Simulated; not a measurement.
# S8Tl4Au2P2, PBE: a self-consistent calculation at fixed positions

Program: an electronic-structure code (development build), plane waves with its own PAW datasets. The cell is a known structure type with other elements put in, at an estimated volume, with no exact symmetry. It was generated, and needn't be a real material.

## Input

Lengths are in Å, energies in eV and positions fractional. Keys for the starting density, mixing and convergence are left out.

```yaml
crystal:
  lattice:
    - [6.3891185, -0.01437222, -0.02702057]
    - [-0.0148392, 6.64776478, -0.01070489]
    - [-0.64736985, -0.0133528, 9.3378507]
  atoms:
    - { symbol: S, position: [0.863217, 0.481423, 0.232731] }
    - { symbol: S, position: [0.13001, 0.988513, 0.769622] }
    - { symbol: S, position: [0.145331, 0.538537, 0.787906] }
    - { symbol: S, position: [0.870836, 0.974544, 0.243362] }
    - { symbol: Tl, position: [0.413693, 0.212941, 0.133901] }
    - { symbol: Tl, position: [0.580186, 0.759769, 0.853587] }
    - { symbol: S, position: [0.307465, 0.237628, 0.497601] }
    - { symbol: S, position: [0.699617, 0.745622, 0.479574] }
    - { symbol: Au, position: [0.986428, 0.519244, 0.010868] }
    - { symbol: Au, position: [0.019389, 0.011821, 0.014001] }
    - { symbol: P, position: [0.256278, 0.264876, 0.743242] }
    - { symbol: P, position: [0.748209, 0.729515, 0.273725] }
    - { symbol: Tl, position: [0.78774, 0.312295, 0.549866] }
    - { symbol: Tl, position: [0.172384, 0.779017, 0.444551] }
    - { symbol: S, position: [0.59331, 0.259292, 0.818985] }
    - { symbol: S, position: [0.42777, 0.767317, 0.149655] }
kpoints:
  mp_grid: { grid: [3, 3, 2], shift: [0.5, 0.0, 0.0] }
magnetization:
  spin_polarized: false
scf:
  occupations: { method: fermi_dirac, width: 0.0592 }
hamiltonian:
  pseudopotentials: { kind: paw }
  xc: pbe
basis:
  ecutwfc: 420
```

## Result

- Free energy: -80805.3087 eV per cell, -5050.3318 eV per atom (its zero depends on the PAW datasets)
- Energy extrapolated to zero smearing: -80805.3083 eV per cell
- Valence electrons: 148
- k-points at the start of the run: 10
- Spin: not polarised

Electrons near each atom are the smooth valence density's integral over a sphere (radii in Å: S 1.32, Tl 1.40, Au 1.40, P 1.39). The spheres may overlap, only waves up to 11 Å⁻¹ are summed, and the values aren't ionic charges.

| Atom | Electrons |
|---|---|
| S 1 | 5.78 |
| S 2 | 5.45 |
| S 3 | 5.51 |
| S 4 | 5.76 |
| Tl 5 | 11.15 |
| Tl 6 | 11.14 |
| S 7 | 5.15 |
| S 8 | 5.49 |
| Au 9 | 17.87 |
| Au 10 | 17.78 |
| P 11 | 5.17 |
| P 12 | 6.23 |
| Tl 13 | 11.18 |
| Tl 14 | 11.18 |
| S 15 | 5.25 |
| S 16 | 5.24 |

Long-wave Fourier components of the smooth valence density, as the integral over the cell of the density times exp(-iG·r), in electrons:

| h k l | d, Å | Re | Im |
|---|---|---|---|
| 0 0 1 | 9.335 | 24.8 | -3.00 |
| 0 1 0 | 6.648 | 0.83 | 3.52 |
| 1 0 0 | 6.372 | 23.0 | 0.46 |
| 1 0 -1 | 5.452 | 11.3 | 1.03 |
| 0 1 -1 | 5.423 | -1.90 | 4.34 |
| 0 1 1 | 5.407 | 8.36 | -3.11 |
| 1 0 1 | 5.092 | 16.5 | -7.51 |
| 0 0 2 | 4.668 | 24.2 | -1.75 |
| 1 -1 0 | 4.611 | -0.47 | -13.5 |
| 1 1 0 | 4.589 | -3.95 | -6.30 |
| 1 -1 -1 | 4.220 | 18.1 | 4.36 |
| 1 1 -1 | 4.211 | -18.7 | -3.27 |
| 1 -1 1 | 4.053 | 0.37 | 2.22 |
| 1 1 1 | 4.032 | -7.04 | 2.23 |

This state isn't known to be the ground state.
